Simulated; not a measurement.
# FeGaF5, a composed functional: a self-consistent calculation at fixed positions

Program: an electronic-structure code (development build), plane waves with its own PAW datasets. The cell is a known structure type with other elements put in, at an estimated volume. It was generated, and needn't be a real material.

## Input

Lengths are in Å, energies in eV and positions fractional. Keys for the starting density, mixing and convergence are left out.

```yaml
crystal:
  lattice:
    - [0.0, 0.0, 3.597054]
    - [3.755855, -3.136072, 1.798527]
    - [3.755855, 3.136072, -1.798527]
  atoms:
    - { symbol: Fe, position: [0.0, 0.0, 0.0] }
    - { symbol: Ga, position: [0.0, 0.5, 0.5] }
    - { symbol: F, position: [0.0, 0.742, 0.742] }
    - { symbol: F, position: [0.0, 0.258, 0.258] }
    - { symbol: F, position: [0.5, 0.5, 0.5] }
    - { symbol: F, position: [0.709, 0.791, 0.209] }
    - { symbol: F, position: [0.291, 0.209, 0.791] }
kpoints:
  mp_grid: { grid: [4, 2, 2], shift: [0, 0, 0] }
magnetization:
  spin_polarized: false
scf:
  occupations: { method: fermi_dirac }
hamiltonian:
  pseudopotentials: { kind: paw }
  xc: { exchange: pbe, correlation: pbe, exx: { coeff: 0.219 } }
basis:
  ecutwfc: 420
```

## Result

The hybrid ran on the mesh above. Its free energy and density were then corrected to a 6×4×4 mesh, by adding the change that a PBE run showed between the two meshes.

- Free energy: -12305.0541 eV per cell, -1757.8649 eV per atom (its zero depends on the PAW datasets)
- Valence electrons: 64
- k-points at the start of the run: 9
- Spin: not polarised

Electrons near each atom are the smooth valence density's integral over a sphere (radii in Å: Fe 1.40, Ga 1.40, F 0.96). The spheres may overlap, only waves up to 11 Å⁻¹ are summed, and the values aren't ionic charges.

| Atom | Electrons |
|---|---|
| Fe 1 | 15.25 |
| Ga 2 | 14.23 |
| F 3 | 6.81 |
| F 4 | 6.81 |
| F 5 | 6.88 |
| F 6 | 6.78 |
| F 7 | 6.78 |

Long-wave Fourier components of the smooth valence density, as its integral over the cell times exp(-iG·r), in electrons:

| h k l | d, Å | Re | Im |
|---|---|---|---|
| 0 1 0 | 4.814 | -0.97 | 0.00 |
| 0 0 1 | 4.814 | -0.97 | 0.00 |
| 0 1 1 | 3.756 | 28.2 | 0.00 |
| 1 0 -1 | 3.244 | -3.78 | 0.00 |
| 1 1 0 | 3.244 | -3.78 | 0.00 |
| 0 1 -1 | 3.136 | 27.8 | 0.00 |
| 1 0 0 | 3.120 | 23.4 | 0.00 |
| 1 1 -1 | 3.120 | 23.4 | 0.00 |
| 0 2 0 | 2.407 | 4.81 | 0.00 |
| 0 0 2 | 2.407 | 4.81 | 0.00 |
| 1 0 -2 | 2.400 | 1.15 | 0.00 |
| 1 2 0 | 2.400 | 1.15 | 0.00 |
| 1 -1 -1 | 2.400 | 1.15 | 0.00 |
| 1 1 1 | 2.400 | 1.15 | 0.00 |

This state isn't known to be the ground state.
